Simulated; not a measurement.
# LiIn3V, r2SCAN with spin-orbit coupling: a self-consistent calculation at fixed positions

Program: an electronic-structure code (development build), plane waves with its own PAW datasets. The cell is a known structure type with other elements put in, then strained and with its atoms displaced. It was generated, and needn't be a real material.

## Input

Lengths are in Å, energies in eV and positions fractional. Keys for the starting density, mixing and convergence are left out.

```yaml
crystal:
  lattice:
    - [0.054705, 4.40323, 0.062554]
    - [4.470864, 0.054705, -0.042558]
    - [2.320089, 2.144737, -5.84395]
  atoms:
    - { symbol: Li, position: [0.047293, 0.02018, 0.935638] }
    - { symbol: In, position: [0.602582, 0.670416, 0.749965] }
    - { symbol: In, position: [0.398292, 0.365355, 0.200891] }
    - { symbol: In, position: [0.76884, 0.21781, 0.481324] }
    - { symbol: V, position: [0.263832, 0.660638, 0.515082] }
kpoints:
  mp_grid: { grid: [4, 4, 3], shift: [0.5, 0.5, 0.5] }
magnetization:
  noncollinear: true
  spin_orbit: true
scf:
  occupations: { method: fermi_dirac }
hamiltonian:
  pseudopotentials: { kind: paw_fr }
  xc: r2scan
basis:
  ecutwfc: 500
```

## Result

- Free energy: -19925.3717 eV per cell, -3985.0743 eV per atom (its zero depends on the PAW datasets)
- Energy extrapolated to zero smearing: -19925.3111 eV per cell
- Valence electrons: 55
- k-points at the start of the run: 24
- Spin: spinor wavefunctions, with every site's spin moment under 0.01 μB

Electrons near each atom are the smooth valence density's integral over a sphere (radii in Å: Li 1.40, In 1.40, V 1.40). The spheres may overlap, only waves up to 11 Å⁻¹ are summed, and the values aren't ionic charges.

| Atom | Electrons |
|---|---|
| Li 1 | 2.36 |
| In 2 | 11.86 |
| In 3 | 11.64 |
| In 4 | 11.72 |
| V 5 | 11.92 |

Long-wave Fourier components of the smooth valence density, as its integral over the cell times exp(-iG·r), in electrons:

| h k l | d, Å | Re | Im |
|---|---|---|---|
| 0 0 1 | 5.851 | -16.6 | 1.30 |
| 0 1 1 | 4.203 | -13.6 | -0.09 |
| 1 0 0 | 4.159 | -13.1 | -1.17 |
| 0 1 0 | 4.148 | -12.3 | 0.16 |
| 1 0 1 | 4.080 | -9.45 | -1.42 |
| 1 1 1 | 3.176 | 1.61 | -4.19 |
| 1 -1 0 | 3.097 | 2.36 | 8.90 |
| 0 1 2 | 2.968 | 5.98 | 2.77 |
| 1 0 -1 | 2.962 | 6.48 | -1.37 |
| 0 0 2 | 2.926 | 2.88 | -2.80 |
| 0 1 -1 | 2.910 | 16.1 | -2.72 |
| 1 0 2 | 2.878 | 6.55 | 3.04 |
| 1 1 0 | 2.799 | 15.2 | 3.53 |
| 1 1 2 | 2.783 | 20.3 | 5.92 |

A later search on this cell and these settings reached a lower state, so the state above isn't the ground state.
